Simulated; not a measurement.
# Mn3Rh3Ge3, r2SCAN: a self-consistent calculation at fixed positions

Program: an electronic-structure code (development build), plane waves with its own PAW datasets. The cell is a known structure type with other elements put in, at an estimated volume. It was generated, and needn't be a real material.

## Input

Lengths are in Å, energies in eV and positions fractional. Keys for the starting density, mixing and convergence are left out.

```yaml
crystal:
  lattice:
    - [6.340412, 0.0, 0.0]
    - [-3.170206, 5.490959, 0.0]
    - [0.0, 0.0, 3.516882]
  atoms:
    - { symbol: Mn, position: [0.594, 0.0, 0.5] }
    - { symbol: Mn, position: [0.406, 0.406, 0.5] }
    - { symbol: Mn, position: [0.0, 0.594, 0.5] }
    - { symbol: Rh, position: [0.257, 0.0, 0.0] }
    - { symbol: Rh, position: [0.743, 0.743, 0.0] }
    - { symbol: Rh, position: [0.0, 0.257, 0.0] }
    - { symbol: Ge, position: [0.0, 0.0, 0.5] }
    - { symbol: Ge, position: [0.3333, 0.6667, 0.0] }
    - { symbol: Ge, position: [0.6667, 0.3333, 0.0] }
kpoints:
  mp_grid: { grid: [4, 4, 5], shift: [0.0, 0.0, 0.5] }
magnetization:
  spin_polarized: false
scf:
  occupations: { method: fermi_dirac, width: 0.1437 }
  lower_state_search: "off"
hamiltonian:
  pseudopotentials: { kind: paw }
  xc: r2scan
basis:
  ecutwfc: 500
```

## Result

- Free energy: -43864.9720 eV per cell, -4873.8858 eV per atom (its zero depends on the PAW datasets)
- Energy extrapolated to zero smearing: -43864.4970 eV per cell
- Valence electrons: 138
- k-points at the start of the run: 21
- Spin: not polarised

Electrons near each atom are the smooth valence density's integral over a sphere (radii in Å: Mn 1.40, Rh 1.40, Ge 1.40). The spheres may overlap, only waves up to 11 Å⁻¹ are summed, and the values aren't ionic charges.

| Atom | Electrons |
|---|---|
| Mn 1 | 14.52 |
| Mn 2 | 14.51 |
| Mn 3 | 14.52 |
| Rh 4 | 16.65 |
| Rh 5 | 16.65 |
| Rh 6 | 16.65 |
| Ge 7 | 13.85 |
| Ge 8 | 13.51 |
| Ge 9 | 13.51 |

Long-wave Fourier components of the smooth valence density, as the integral over the cell of the density times exp(-iG·r), in electrons:

| h k l | d, Å | Re | Im |
|---|---|---|---|
| 0 1 0 | 5.491 | 4.62 | 0.00 |
| 1 0 0 | 5.491 | 4.62 | 0.00 |
| 1 -1 0 | 5.491 | 4.60 | 0.00 |
| 0 0 1 | 3.517 | 12.6 | 0.00 |
| 1 1 0 | 3.170 | 3.90 | -1.49 |
| 2 -1 0 | 3.170 | 3.90 | 1.49 |
| 1 -2 0 | 3.170 | 3.90 | -1.49 |
| 0 1 1 | 2.962 | -2.76 | 0.00 |
| 0 1 -1 | 2.962 | -2.76 | 0.00 |
| 1 0 1 | 2.962 | -2.76 | 0.00 |
| 1 0 -1 | 2.962 | -2.76 | 0.00 |
| 1 -1 1 | 2.962 | -2.77 | 0.00 |
| 1 -1 -1 | 2.962 | -2.77 | 0.00 |
| 0 2 0 | 2.745 | 7.36 | 0.00 |

This state isn't known to be the ground state. Spin polarisation was switched off, and a magnetic state may lie much lower.
